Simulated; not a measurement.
# Ho2Cu2As4, PBE: a self-consistent calculation at fixed positions

Program: an electronic-structure code (development build), plane waves with its own PAW datasets. The cell matches entry 1536168 of the Crystallography Open Database, at 0.962 times its volume per atom.

## Input

Lengths are in Å, energies in eV and positions fractional. Keys for the starting density, mixing and convergence are left out.

```yaml
crystal:
  lattice:
    - [3.81849208, 0.0, 0.0]
    - [0.0, 3.81849208, 0.0]
    - [0.0, 0.0, 9.6785151]
  atoms:
    - { symbol: Ho, position: [0.25, 0.25, 0.23713], spin: 4, spin_axis: [0.0, 0.0, 1.0] }
    - { symbol: Ho, position: [0.75, 0.75, 0.76287], spin: 4, spin_axis: [0.0, 0.0, 1.0] }
    - { symbol: Cu, position: [0.75, 0.25, 0.5], spin: 1, spin_axis: [0.0, 0.0, 1.0] }
    - { symbol: Cu, position: [0.25, 0.75, 0.5], spin: 1, spin_axis: [0.0, 0.0, 1.0] }
    - { symbol: As, position: [0.75, 0.25, 0.0] }
    - { symbol: As, position: [0.25, 0.75, 0.0] }
    - { symbol: As, position: [0.75, 0.75, 0.33768] }
    - { symbol: As, position: [0.25, 0.25, 0.66232] }
kpoints:
  mp_grid: { grid: [5, 5, 2], shift: [0.5, 0.5, 0.0] }
magnetization:
  noncollinear: true
  spin_orbit: false
scf:
  occupations: { method: fermi_dirac }
hamiltonian:
  pseudopotentials: { kind: paw }
  xc: pbe
basis:
  ecutwfc: 420
```

## Result

- Free energy: -55319.3305 eV per cell, -6914.9163 eV per atom (its zero depends on the PAW datasets)
- Energy extrapolated to zero smearing: -55319.2261 eV per cell
- Valence electrons: 140
- k-points at the start of the run: 12
- Spin: spinor wavefunctions
- Total spin moment of the cell: about (0.0, 0.0, 7.5) μB

Electrons near each atom are the smooth valence density's integral over a sphere (radii in Å: Ho 1.40, Cu 1.40, As 1.40). The spheres may overlap, only waves up to 11 Å⁻¹ are summed, and the values aren't ionic charges. The spin moments are the program's own, under a smooth weight round each atom that overlaps its neighbours', so an atom can show some of a neighbour's spin and they needn't add up to the total.

| Atom | Electrons | Spin moment (x, y, z), μB |
|---|---|---|
| Ho 1 | 19.00 | 0.00, 0.00, 3.59 |
| Ho 2 | 19.00 | 0.00, 0.00, 3.59 |
| Cu 3 | 18.83 | 0.00, 0.00, 0.00 |
| Cu 4 | 18.83 | 0.00, 0.00, 0.00 |
| As 5 | 14.16 | 0.00, 0.00, -0.01 |
| As 6 | 14.16 | 0.00, 0.00, -0.01 |
| As 7 | 14.37 | 0.00, 0.00, 0.00 |
| As 8 | 14.37 | 0.00, 0.00, 0.00 |

Long-wave Fourier components of the smooth valence density, as its integral over the cell times exp(-iG·r), in electrons:

| h k l | d, Å | Re | Im |
|---|---|---|---|
| 0 0 1 | 9.678 | -20.0 | 0.00 |
| 0 0 2 | 4.839 | 13.7 | 0.00 |
| 0 1 1 | 3.552 | -10.8 | 0.00 |
| 0 1 -1 | 3.552 | 10.8 | 0.00 |
| 1 0 1 | 3.552 | -10.8 | 0.00 |
| 1 0 -1 | 3.552 | 10.8 | 0.00 |
| 0 0 3 | 3.226 | 5.08 | 0.00 |
| 0 1 2 | 2.998 | -22.3 | 0.00 |
| 0 1 -2 | 2.998 | 22.3 | 0.00 |
| 1 0 2 | 2.998 | -22.3 | 0.00 |
| 1 0 -2 | 2.998 | 22.3 | 0.00 |
| 1 1 0 | 2.700 | 2.80 | 0.00 |
| 1 -1 0 | 2.700 | -2.80 | 0.00 |
| 1 1 1 | 2.601 | -1.37 | 0.00 |

This state isn't known to be the ground state. An open f shell has many self-consistent states, and a run often ends in a higher one.
